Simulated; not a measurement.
# Rh5Sr2B4, PBE: a self-consistent calculation at fixed positions

Program: an electronic-structure code (development build), plane waves with its own PAW datasets. The cell matches entry 1511511 of the Crystallography Open Database, at 1.011 times its volume per atom.

## Input

Lengths are in Å, energies in eV and positions fractional. Keys for the starting density, mixing and convergence are left out.

```yaml
crystal:
  lattice:
    - [-5.557236, 0.0, 0.0]
    - [2.778618, 0.0, 5.833743]
    - [2.778618, 5.021285, 0.0]
  atoms:
    - { symbol: Rh, position: [0.25, 0.5, 0.5] }
    - { symbol: Rh, position: [0.75, 0.5, 0.5] }
    - { symbol: Rh, position: [0.0, 0.0, 0.5] }
    - { symbol: Rh, position: [0.5, 0.0, 0.5] }
    - { symbol: Rh, position: [0.5, 0.0, 1.0] }
    - { symbol: Sr, position: [0.1433, 0.2866, 1.0] }
    - { symbol: Sr, position: [0.8567, 0.7134, 1.0] }
    - { symbol: B, position: [0.465, 0.258, 0.672] }
    - { symbol: B, position: [0.793, 0.258, 0.328] }
    - { symbol: B, position: [0.535, 0.742, 0.328] }
    - { symbol: B, position: [0.207, 0.742, 0.672] }
kpoints:
  mp_grid: { grid: [4, 3, 4], shift: [0.0, 0.5, 0.0] }
magnetization:
  spin_polarized: false
scf:
  occupations: { method: fermi_dirac }
  lower_state_search: "off"
hamiltonian:
  pseudopotentials: { kind: paw }
  xc: pbe
basis:
  ecutwfc: 420
```

## Result

- Free energy: -39732.6548 eV per cell, -3612.0595 eV per atom (its zero depends on the PAW datasets)
- Energy extrapolated to zero smearing: -39732.5986 eV per cell
- Valence electrons: 117
- k-points at the start of the run: 17
- Spin: not polarised

Electrons near each atom are the smooth valence density's integral over a sphere (radii in Å: Rh 1.40, Sr 1.40, B 1.15). The spheres may overlap, only waves up to 11 Å⁻¹ are summed, and the values aren't ionic charges.

| Atom | Electrons |
|---|---|
| Rh 1 | 16.61 |
| Rh 2 | 16.61 |
| Rh 3 | 16.49 |
| Rh 4 | 16.49 |
| Rh 5 | 16.43 |
| Sr 6 | 8.13 |
| Sr 7 | 8.13 |
| B 8 | 2.90 |
| B 9 | 2.90 |
| B 10 | 2.90 |
| B 11 | 2.90 |

Long-wave Fourier components of the smooth valence density, as its integral over the cell times exp(-iG·r), in electrons:

| h k l | d, Å | Re | Im |
|---|---|---|---|
| 0 1 0 | 5.834 | 10.9 | 0.00 |
| 0 0 1 | 5.021 | -32.6 | 0.00 |
| 1 0 0 | 4.488 | -8.30 | 0.00 |
| 1 0 -1 | 4.488 | -8.30 | 0.00 |
| 1 -1 0 | 4.488 | -8.30 | 0.00 |
| 1 -1 -1 | 4.488 | -8.30 | 0.00 |
| 0 1 1 | 3.806 | 10.1 | 0.00 |
| 0 1 -1 | 3.806 | 10.1 | 0.00 |
| 1 1 0 | 3.037 | -17.1 | 0.00 |
| 1 1 -1 | 3.037 | -17.1 | 0.00 |
| 1 -2 0 | 3.037 | -17.1 | 0.00 |
| 1 -2 -1 | 3.037 | -17.1 | 0.00 |
| 0 2 0 | 2.917 | 38.9 | 0.00 |
| 1 0 1 | 2.785 | -1.76 | 0.00 |

This state isn't known to be the ground state.
